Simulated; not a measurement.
# Ho2Au2Ge2, PBE: a self-consistent calculation at fixed positions

Program: an electronic-structure code (development build), plane waves with its own PAW datasets. The cell is disordered. It was generated, and needn't be a real material.

## Input

Lengths are in Å, energies in eV and positions fractional. Keys for the starting density, mixing and convergence are left out.

```yaml
crystal:
  lattice:
    - [5.469737, -0.098916, -2.847684]
    - [-0.306914, 5.477728, 0.276596]
    - [0.695542, -0.009774, 4.27215]
  atoms:
    - { symbol: Ho, position: [0.525686, 0.327426, 0.696832] }
    - { symbol: Ho, position: [0.812645, 0.856028, 0.592685] }
    - { symbol: Au, position: [0.180509, 0.188288, 0.049182] }
    - { symbol: Au, position: [0.965808, 0.37419, 0.462541] }
    - { symbol: Ge, position: [0.181286, 0.764969, 0.326658] }
    - { symbol: Ge, position: [0.423814, 0.795819, 0.962855] }
kpoints:
  mp_grid: { grid: [3, 4, 5], shift: [0.5, 0.0, 0.0] }
magnetization:
  spin_polarized: false
scf:
  occupations: { method: fermi_dirac }
  lower_state_search: "off"
hamiltonian:
  pseudopotentials: { kind: paw }
  xc: pbe
basis:
  ecutwfc: 420
```

## Result

- Free energy: -57525.0040 eV per cell, -9587.5007 eV per atom (its zero depends on the PAW datasets)
- Energy extrapolated to zero smearing: -57524.3057 eV per cell
- Valence electrons: 108
- k-points at the start of the run: 31
- Spin: not polarised

Electrons near each atom are the smooth valence density's integral over a sphere (radii in Å: Ho 1.40, Au 1.40, Ge 1.40). The spheres may overlap, only waves up to 11 Å⁻¹ are summed, and the values aren't ionic charges.

| Atom | Electrons |
|---|---|
| Ho 1 | 18.93 |
| Ho 2 | 18.98 |
| Au 3 | 17.94 |
| Au 4 | 17.95 |
| Ge 5 | 13.02 |
| Ge 6 | 12.93 |

Long-wave Fourier components of the smooth valence density, as its integral over the cell times exp(-iG·r), in electrons:

| h k l | d, Å | Re | Im |
|---|---|---|---|
| 1 0 0 | 5.838 | 6.39 | -8.77 |
| 0 1 0 | 5.471 | 2.02 | -4.43 |
| 1 -1 0 | 4.164 | 5.58 | 0.15 |
| 0 0 1 | 4.110 | -13.3 | 8.93 |
| 1 0 -1 | 3.997 | 1.82 | -5.82 |
| 1 1 0 | 3.840 | -2.86 | -3.13 |
| 1 -1 -1 | 3.335 | 0.20 | -12.1 |
| 0 1 1 | 3.304 | 17.3 | -3.92 |
| 0 1 -1 | 3.269 | 3.41 | -1.83 |
| 1 1 -1 | 3.130 | 16.0 | -23.7 |
| 1 0 1 | 2.956 | -34.6 | -43.0 |
| 2 0 0 | 2.919 | 5.61 | 1.85 |
| 2 0 -1 | 2.832 | 5.90 | -21.4 |
| 0 2 0 | 2.736 | -34.5 | 32.7 |

This state isn't known to be the ground state.
